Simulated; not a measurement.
# Cu2O2Sn2, PBE +U: a self-consistent calculation at fixed positions

Program: an electronic-structure code (development build), plane waves with its own PAW datasets. The cell is a known structure type with other elements put in, then strained and with its atoms displaced. It was generated, and needn't be a real material.

## Input

Lengths are in Å, energies in eV and positions fractional. Keys for the starting density, mixing and convergence are left out.

```yaml
crystal:
  lattice:
    - [1.988497, 3.437117, -0.000798]
    - [-2.066641, 3.482234, 0.053872]
    - [-0.091328, 0.05119, 6.695899]
  atoms:
    - { symbol: Cu, position: [0.309477, 0.340577, 0.710465] }
    - { symbol: Cu, position: [0.672383, 0.697818, 0.17489] }
    - { symbol: O, position: [0.123814, 0.948922, 0.976266] }
    - { symbol: O, position: [0.000345, 0.008731, 0.504765] }
    - { symbol: Sn, position: [0.336504, 0.356787, 0.29066] }
    - { symbol: Sn, position: [0.692916, 0.685579, 0.818178] }
kpoints:
  mp_grid: { grid: [5, 5, 3], shift: [0.0, 0.5, 0.0] }
magnetization:
  spin_polarized: true
scf:
  occupations: { method: gaussian, width: 0.0669 }
hamiltonian:
  pseudopotentials: { kind: paw }
  xc: pbe
  hubbard:
    projectors: all-electron-ortho-atomic
    sites: [{ species: Cu, l: d, u_eff: 2.97 }]
basis:
  ecutwfc: 420
```

## Result

- Free energy: -26426.1950 eV per cell, -4404.3658 eV per atom (its zero depends on the PAW datasets)
- Energy extrapolated to zero smearing: -26426.1910 eV per cell
- Valence electrons: 78
- k-points at the start of the run: 38
- Spin: collinear, with every site's spin moment under 0.01 μB

Electrons near each atom are the smooth valence density's integral over a sphere (radii in Å: Cu 1.40, O 0.95, Sn 1.40). The spheres may overlap, only waves up to 11 Å⁻¹ are summed, and the values aren't ionic charges.

| Atom | Electrons |
|---|---|
| Cu 1 | 18.65 |
| Cu 2 | 18.83 |
| O 3 | 5.45 |
| O 4 | 5.37 |
| Sn 5 | 12.18 |
| Sn 6 | 12.39 |

Long-wave Fourier components of the smooth valence density, as its integral over the cell times exp(-iG·r), in electrons:

| h k l | d, Å | Re | Im |
|---|---|---|---|
| 0 0 1 | 6.694 | 5.63 | 1.71 |
| 0 1 0 | 3.531 | -13.2 | 4.13 |
| 1 0 0 | 3.464 | -12.3 | -3.33 |
| 1 1 0 | 3.459 | -20.2 | 1.03 |
| 0 0 2 | 3.347 | -26.7 | -7.54 |
| 0 1 1 | 3.164 | 10.5 | 15.4 |
| 1 0 -1 | 3.096 | -14.8 | 8.10 |
| 1 1 1 | 3.091 | -12.9 | -15.2 |
| 0 1 -1 | 3.084 | -11.7 | 16.5 |
| 1 0 1 | 3.057 | 8.26 | 14.1 |
| 1 1 -1 | 3.054 | 3.42 | -12.4 |
| 0 1 2 | 2.468 | 23.7 | 7.59 |
| 1 0 -2 | 2.426 | 16.1 | -2.05 |
| 1 1 2 | 2.423 | 22.3 | -1.04 |

This state isn't known to be the ground state.
